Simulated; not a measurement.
# Rb3Cl6Sc, PBE: a self-consistent calculation at fixed positions

Program: an electronic-structure code (development build), plane waves with its own PAW datasets. The cell matches entry 7700433 of the Crystallography Open Database, at 0.977 times its volume per atom.

## Input

Lengths are in Å, energies in eV and positions fractional. Keys for the starting density, mixing and convergence are left out.

```yaml
crystal:
  lattice:
    - [0.0, 5.30201, 5.30201]
    - [5.30201, 0.0, 5.30201]
    - [5.30201, 5.30201, 0.0]
  atoms:
    - { symbol: Rb, position: [0.25, 0.25, 0.25] }
    - { symbol: Rb, position: [0.75, 0.75, 0.75] }
    - { symbol: Rb, position: [0.5, 0.5, 0.5] }
    - { symbol: Cl, position: [0.2299, 0.7701, 0.7701] }
    - { symbol: Cl, position: [0.7701, 0.2299, 0.7701] }
    - { symbol: Cl, position: [0.7701, 0.2299, 0.2299] }
    - { symbol: Cl, position: [0.2299, 0.7701, 0.2299] }
    - { symbol: Cl, position: [0.7701, 0.7701, 0.2299] }
    - { symbol: Cl, position: [0.2299, 0.2299, 0.7701] }
    - { symbol: Sc, position: [0.0, 0.0, 0.0] }
kpoints:
  mp_grid: { grid: [3, 3, 3], shift: [0.0, 0.0, 0.0] }
magnetization:
  spin_polarized: false
scf:
  occupations: { method: fermi_dirac }
  lower_state_search: "off"
hamiltonian:
  pseudopotentials: { kind: paw }
  xc: pbe
basis:
  ecutwfc: 420
```

## Result

- Free energy: -18434.6906 eV per cell, -1843.4691 eV per atom (its zero depends on the PAW datasets)
- Energy extrapolated to zero smearing: -18434.6906 eV per cell
- Valence electrons: 80
- k-points at the start of the run: 4
- Spin: not polarised

Electrons near each atom are the smooth valence density's integral over a sphere (radii in Å: Rb 1.40, Cl 1.28, Sc 1.40). The spheres may overlap, only waves up to 11 Å⁻¹ are summed, and the values aren't ionic charges.

| Atom | Electrons |
|---|---|
| Rb 1 | 7.42 |
| Rb 2 | 7.42 |
| Rb 3 | 7.59 |
| Cl 4 | 6.28 |
| Cl 5 | 6.28 |
| Cl 6 | 6.28 |
| Cl 7 | 6.28 |
| Cl 8 | 6.28 |
| Cl 9 | 6.28 |
| Sc 10 | 9.73 |

Long-wave Fourier components of the smooth valence density, as its integral over the cell times exp(-iG·r), in electrons:

| h k l | d, Å | Re | Im |
|---|---|---|---|
| 0 0 1 | 6.122 | 6.56 | 0.00 |
| 0 1 0 | 6.122 | 6.56 | 0.00 |
| 1 0 0 | 6.122 | 6.56 | 0.00 |
| 1 1 1 | 6.122 | 6.56 | 0.00 |
| 0 1 1 | 5.302 | 14.0 | 0.00 |
| 1 0 1 | 5.302 | 14.0 | 0.00 |
| 1 1 0 | 5.302 | 14.0 | 0.00 |
| 0 1 -1 | 3.749 | 14.5 | 0.00 |
| 1 0 -1 | 3.749 | 14.5 | 0.00 |
| 1 1 2 | 3.749 | 14.5 | 0.00 |
| 1 -1 0 | 3.749 | 14.5 | 0.00 |
| 1 2 1 | 3.749 | 14.5 | 0.00 |
| 2 1 1 | 3.749 | 14.5 | 0.00 |
| 0 1 2 | 3.197 | 1.09 | 0.00 |

This state isn't known to be the ground state.
